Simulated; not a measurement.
# Ge4Ni4Br2Cl, PBE: a self-consistent calculation at fixed positions

Program: an electronic-structure code (development build), plane waves with its own PAW datasets. The cell is a crystal's, with a point defect. It was generated, and needn't be a real material.

## Input

Lengths are in Å, energies in eV and positions fractional. Keys for the starting density, mixing and convergence are left out.

```yaml
crystal:
  lattice:
    - [-2.173685, 6.503256, 5.277777]
    - [4.315766, -0.001628, -0.01099]
    - [2.17043, 2.15488, -5.263234]
  atoms:
    - { symbol: Ge, position: [0.177182, 0.378877, 0.436095] }
    - { symbol: Ge, position: [0.696079, 0.369944, 0.940541] }
    - { symbol: Ge, position: [0.307421, 0.601319, 0.051441] }
    - { symbol: Ge, position: [0.805239, 0.628048, 0.549315] }
    - { symbol: Ni, position: [0.383018, 0.260418, 0.88291] }
    - { symbol: Ni, position: [0.883112, 0.239622, 0.367186] }
    - { symbol: Ni, position: [0.138867, 0.762606, 0.619018] }
    - { symbol: Ni, position: [0.635683, 0.759769, 0.132665] }
    - { symbol: Br, position: [0.003189, 0.005906, 0.002149] }
    - { symbol: Br, position: [0.509053, 0.992443, 0.519438] }
    - { symbol: Cl, position: [0.483101, 0.399467, 0.530556] }
kpoints:
  mp_grid: { grid: [3, 5, 4], shift: [0.0, 0.0, 0.0] }
magnetization:
  spin_polarized: false
scf:
  occupations: { method: fermi_dirac }
  lower_state_search: "off"
hamiltonian:
  pseudopotentials: { kind: paw }
  xc: pbe
basis:
  ecutwfc: 420
```

## Result

- Free energy: -47177.0327 eV per cell, -4288.8212 eV per atom (its zero depends on the PAW datasets)
- Energy extrapolated to zero smearing: -47176.8965 eV per cell
- Valence electrons: 149
- k-points at the start of the run: 31
- Spin: not polarised

Electrons near each atom are the smooth valence density's integral over a sphere (radii in Å: Ge 1.40, Ni 1.38, Br 1.40, Cl 1.28). The spheres may overlap, only waves up to 11 Å⁻¹ are summed, and the values aren't ionic charges.

| Atom | Electrons |
|---|---|
| Ge 1 | 12.95 |
| Ge 2 | 12.91 |
| Ge 3 | 12.86 |
| Ge 4 | 12.86 |
| Ni 5 | 17.52 |
| Ni 6 | 17.45 |
| Ni 7 | 17.43 |
| Ni 8 | 17.44 |
| Br 9 | 5.95 |
| Br 10 | 6.77 |
| Cl 11 | 6.94 |

Long-wave Fourier components of the smooth valence density, as its integral over the cell times exp(-iG·r), in electrons:

| h k l | d, Å | Re | Im |
|---|---|---|---|
| 1 0 0 | 8.016 | -5.10 | -0.01 |
| 0 0 1 | 5.442 | -4.98 | -1.00 |
| 1 0 -1 | 5.261 | -50.5 | 5.83 |
| 2 0 0 | 4.008 | -20.9 | -0.78 |
| 1 -1 -1 | 4.000 | -26.7 | 3.28 |
| 1 0 1 | 3.999 | -15.5 | -3.03 |
| 0 1 0 | 3.986 | -25.2 | -3.80 |
| 0 1 1 | 3.800 | 1.16 | -2.23 |
| 1 -1 0 | 3.796 | 5.44 | 1.07 |
| 2 0 -1 | 3.790 | -4.10 | 2.65 |
| 2 -1 -1 | 3.393 | 1.93 | -8.32 |
| 1 1 0 | 3.378 | 3.73 | 4.09 |
| 2 -1 0 | 3.058 | -13.3 | 6.44 |
| 1 1 1 | 3.055 | -12.9 | 6.79 |

This state isn't known to be the ground state.
